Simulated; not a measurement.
# Cl6Sb2NaMn, HSE06: a self-consistent calculation at fixed positions

Program: an electronic-structure code (development build), plane waves with its own PAW datasets. The cell is a known structure type with other elements put in, at an estimated volume. It was generated, and needn't be a real material.

## Input

Lengths are in Å, energies in eV and positions fractional. Keys for the starting density, mixing and convergence are left out.

```yaml
crystal:
  lattice:
    - [0.0, 5.151443, 5.151443]
    - [5.151443, 0.0, 5.151443]
    - [5.151443, 5.151443, 0.0]
  atoms:
    - { symbol: Cl, position: [0.75, 0.25, 0.25] }
    - { symbol: Cl, position: [0.25, 0.75, 0.25] }
    - { symbol: Cl, position: [0.25, 0.75, 0.75] }
    - { symbol: Cl, position: [0.75, 0.25, 0.75] }
    - { symbol: Cl, position: [0.25, 0.25, 0.75] }
    - { symbol: Cl, position: [0.75, 0.75, 0.25] }
    - { symbol: Sb, position: [0.25, 0.25, 0.25] }
    - { symbol: Sb, position: [0.75, 0.75, 0.75] }
    - { symbol: Na, position: [0.5, 0.5, 0.5] }
    - { symbol: Mn, position: [0.0, 0.0, 0.0] }
kpoints:
  mp_grid: { grid: [2, 2, 2], shift: [0, 0, 0] }
magnetization:
  spin_polarized: false
scf:
  occupations: { method: fermi_dirac }
hamiltonian:
  pseudopotentials: { kind: paw }
  xc: hse06
basis:
  ecutwfc: 420
```

## Result

The hybrid ran on the mesh above. Its free energy and density were then corrected to a 3×3×3 mesh, by adding the change that a PBE run showed between the two meshes.

- Free energy: -24842.3555 eV per cell, -2484.2356 eV per atom (its zero depends on the PAW datasets)
- Valence electrons: 96
- k-points at the start of the run: 3
- Spin: not polarised

Electrons near each atom are the smooth valence density's integral over a sphere (radii in Å: Cl 1.28, Sb 1.40, Na 1.40, Mn 1.40). The spheres may overlap, only waves up to 11 Å⁻¹ are summed, and the values aren't ionic charges.

| Atom | Electrons |
|---|---|
| Cl 1 | 6.16 |
| Cl 2 | 6.16 |
| Cl 3 | 6.16 |
| Cl 4 | 6.16 |
| Cl 5 | 6.16 |
| Cl 6 | 6.16 |
| Sb 7 | 12.48 |
| Sb 8 | 12.48 |
| Na 9 | 8.49 |
| Mn 10 | 13.91 |

Long-wave Fourier components of the smooth valence density, as its integral over the cell times exp(-iG·r), in electrons:

| h k l | d, Å | Re | Im |
|---|---|---|---|
| 0 0 1 | 5.948 | 5.27 | 0.00 |
| 0 1 0 | 5.948 | 5.27 | 0.00 |
| 1 0 0 | 5.948 | 5.27 | 0.00 |
| 1 1 1 | 5.948 | 5.27 | 0.00 |
| 0 1 1 | 5.151 | 8.28 | 0.00 |
| 1 0 1 | 5.151 | 8.28 | 0.00 |
| 1 1 0 | 5.151 | 8.28 | 0.00 |
| 0 1 -1 | 3.643 | 29.5 | 0.00 |
| 1 0 -1 | 3.643 | 29.5 | 0.00 |
| 1 1 2 | 3.643 | 29.5 | 0.00 |
| 1 2 1 | 3.643 | 29.5 | 0.00 |
| 1 -1 0 | 3.643 | 29.5 | 0.00 |
| 2 1 1 | 3.643 | 29.5 | 0.00 |
| 0 1 2 | 3.106 | 3.79 | 0.00 |

This state isn't known to be the ground state.
